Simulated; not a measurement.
# Cu2O4Ga2, r2SCAN +U: a self-consistent calculation at fixed positions

Program: an electronic-structure code (development build), plane waves with its own PAW datasets. The cell matches entry 1531589 of the Crystallography Open Database, at 0.987 times its volume per atom.

## Input

Lengths are in Å, energies in eV and positions fractional. Keys for the starting density, mixing and convergence are left out.

```yaml
crystal:
  lattice:
    - [2.99798131, 0.0, 0.0]
    - [-1.49899065, 2.59632549, 0.0]
    - [0.0, 0.0, 11.39143286]
  atoms:
    - { symbol: Cu, position: [0.3333, 0.6667, 0.25] }
    - { symbol: Cu, position: [0.6666, 0.3333, 0.75] }
    - { symbol: O, position: [0.3333, 0.6667, 0.0882] }
    - { symbol: O, position: [0.6666, 0.3333, 0.5882] }
    - { symbol: O, position: [0.3333, 0.6667, 0.4118] }
    - { symbol: O, position: [0.6667, 0.3334, 0.9118] }
    - { symbol: Ga, position: [0.0, 0.0, 0.0] }
    - { symbol: Ga, position: [0.0, 0.0, 0.5] }
kpoints:
  mp_grid: { grid: [7, 7, 2], shift: [0.0, 0.0, 0.5] }
magnetization:
  spin_polarized: false
scf:
  occupations: { method: fermi_dirac }
  lower_state_search: "off"
hamiltonian:
  pseudopotentials: { kind: paw }
  xc: r2scan
  hubbard:
    projectors: all-electron-ortho-atomic
    sites: [{ species: Cu, l: d, u_eff: 3.35 }]
basis:
  ecutwfc: 500
```

## Result

- Free energy: -23118.1162 eV per cell, -2889.7645 eV per atom (its zero depends on the PAW datasets)
- Energy extrapolated to zero smearing: -23118.1161 eV per cell
- Valence electrons: 88
- k-points at the start of the run: 49
- Spin: not polarised

Electrons near each atom are the smooth valence density's integral over a sphere (radii in Å: Cu 1.40, O 0.95, Ga 1.40). The spheres may overlap, only waves up to 11 Å⁻¹ are summed, and the values aren't ionic charges.

| Atom | Electrons |
|---|---|
| Cu 1 | 18.95 |
| Cu 2 | 18.95 |
| O 3 | 5.79 |
| O 4 | 5.79 |
| O 5 | 5.79 |
| O 6 | 5.79 |
| Ga 7 | 12.75 |
| Ga 8 | 12.75 |

Eigenvalues of the Hubbard occupation matrices (for one spin):

- Cu 1 3d: 0.88 1.00 1.00 1.00 1.00
- Cu 2 3d: 0.88 1.00 1.00 1.00 1.00

Long-wave Fourier components of the smooth valence density, as the integral over the cell of the density times exp(-iG·r), in electrons:

| h k l | d, Å | Re | Im |
|---|---|---|---|
| 0 0 2 | 5.696 | -2.21 | 0.00 |
| 0 0 4 | 2.848 | 35.6 | 0.00 |
| 1 0 0 | 2.596 | -5.06 | -0.01 |
| 1 -1 0 | 2.596 | -5.06 | -0.01 |
| 0 1 0 | 2.596 | -5.06 | 0.00 |
| 1 0 1 | 2.531 | -30.4 | -0.01 |
| 1 0 -1 | 2.531 | 30.4 | 0.01 |
| 1 -1 1 | 2.531 | 30.4 | 0.01 |
| 1 -1 -1 | 2.531 | -30.4 | -0.01 |
| 0 1 1 | 2.531 | 30.4 | 0.00 |
| 0 1 -1 | 2.531 | -30.4 | 0.00 |
| 1 0 2 | 2.362 | 25.2 | 0.01 |
| 1 0 -2 | 2.362 | 25.2 | 0.00 |
| 1 -1 2 | 2.362 | 25.2 | 0.00 |

This state isn't known to be the ground state.
